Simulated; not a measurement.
# Sr2In2S4O2, r2SCAN: a self-consistent calculation at fixed positions

Program: an electronic-structure code (development build), plane waves with its own PAW datasets. The cell is a known structure type with other elements put in, at an estimated volume, with no exact symmetry. It was generated, and needn't be a real material.

## Input

Lengths are in Å, energies in eV and positions fractional. Keys for the starting density, mixing and convergence are left out.

```yaml
crystal:
  lattice:
    - [4.14009481, -0.0087943, 0.01699364]
    - [-0.00879728, 3.9739328, -0.02876572]
    - [0.05419112, -0.0916985, 13.36019878]
  atoms:
    - { symbol: Sr, position: [0.272137, 0.263872, 0.100766] }
    - { symbol: Sr, position: [0.711939, 0.754083, 0.917383] }
    - { symbol: In, position: [0.202187, 0.278949, 0.598232] }
    - { symbol: In, position: [0.796244, 0.75314, 0.384446] }
    - { symbol: S, position: [0.194689, 0.224857, 0.397552] }
    - { symbol: S, position: [0.721134, 0.809746, 0.587265] }
    - { symbol: S, position: [0.312352, 0.274315, 0.79516] }
    - { symbol: S, position: [0.704431, 0.798357, 0.197784] }
    - { symbol: O, position: [0.701075, 0.221635, 0.992383] }
    - { symbol: O, position: [0.280442, 0.767048, 0.989667] }
kpoints:
  mp_grid: { grid: [4, 5, 2], shift: [0.5, 0.0, 0.5] }
magnetization:
  spin_polarized: false
scf:
  occupations: { method: gaussian, width: 0.1435 }
  lower_state_search: "off"
hamiltonian:
  pseudopotentials: { kind: paw }
  xc: r2scan
basis:
  ecutwfc: 500
```

## Result

- Free energy: -23099.6808 eV per cell, -2309.9681 eV per atom (its zero depends on the PAW datasets)
- Energy extrapolated to zero smearing: -23099.6367 eV per cell
- Valence electrons: 82
- k-points at the start of the run: 20
- Spin: not polarised

Electrons near each atom are the smooth valence density's integral over a sphere (radii in Å: Sr 1.40, In 1.40, S 1.32, O 0.95). The spheres may overlap, only waves up to 11 Å⁻¹ are summed, and the values aren't ionic charges.

| Atom | Electrons |
|---|---|
| Sr 1 | 8.14 |
| Sr 2 | 8.52 |
| In 3 | 11.20 |
| In 4 | 11.31 |
| S 5 | 5.31 |
| S 6 | 5.23 |
| S 7 | 5.05 |
| S 8 | 5.24 |
| O 9 | 5.61 |
| O 10 | 5.60 |

Long-wave Fourier components of the smooth valence density, as its integral over the cell times exp(-iG·r), in electrons:

| h k l | d, Å | Re | Im |
|---|---|---|---|
| 0 0 1 | 13.359 | 2.25 | -1.67 |
| 0 0 2 | 6.679 | 18.4 | 1.11 |
| 0 0 3 | 4.453 | 11.8 | 3.43 |
| 1 0 0 | 4.140 | -1.51 | 0.23 |
| 0 1 0 | 3.974 | 2.20 | -0.01 |
| 1 0 1 | 3.963 | -2.75 | -1.40 |
| 1 0 -1 | 3.945 | -17.0 | 2.61 |
| 0 1 -1 | 3.823 | -6.36 | 2.94 |
| 0 1 1 | 3.794 | 8.18 | -0.72 |
| 1 0 2 | 3.532 | -16.2 | 0.90 |
| 1 0 -2 | 3.506 | 15.6 | -1.03 |
| 0 1 -2 | 3.436 | 17.9 | -0.78 |
| 0 1 2 | 3.394 | -15.4 | 1.01 |
| 0 0 4 | 3.340 | -13.9 | 0.09 |

This state isn't known to be the ground state.
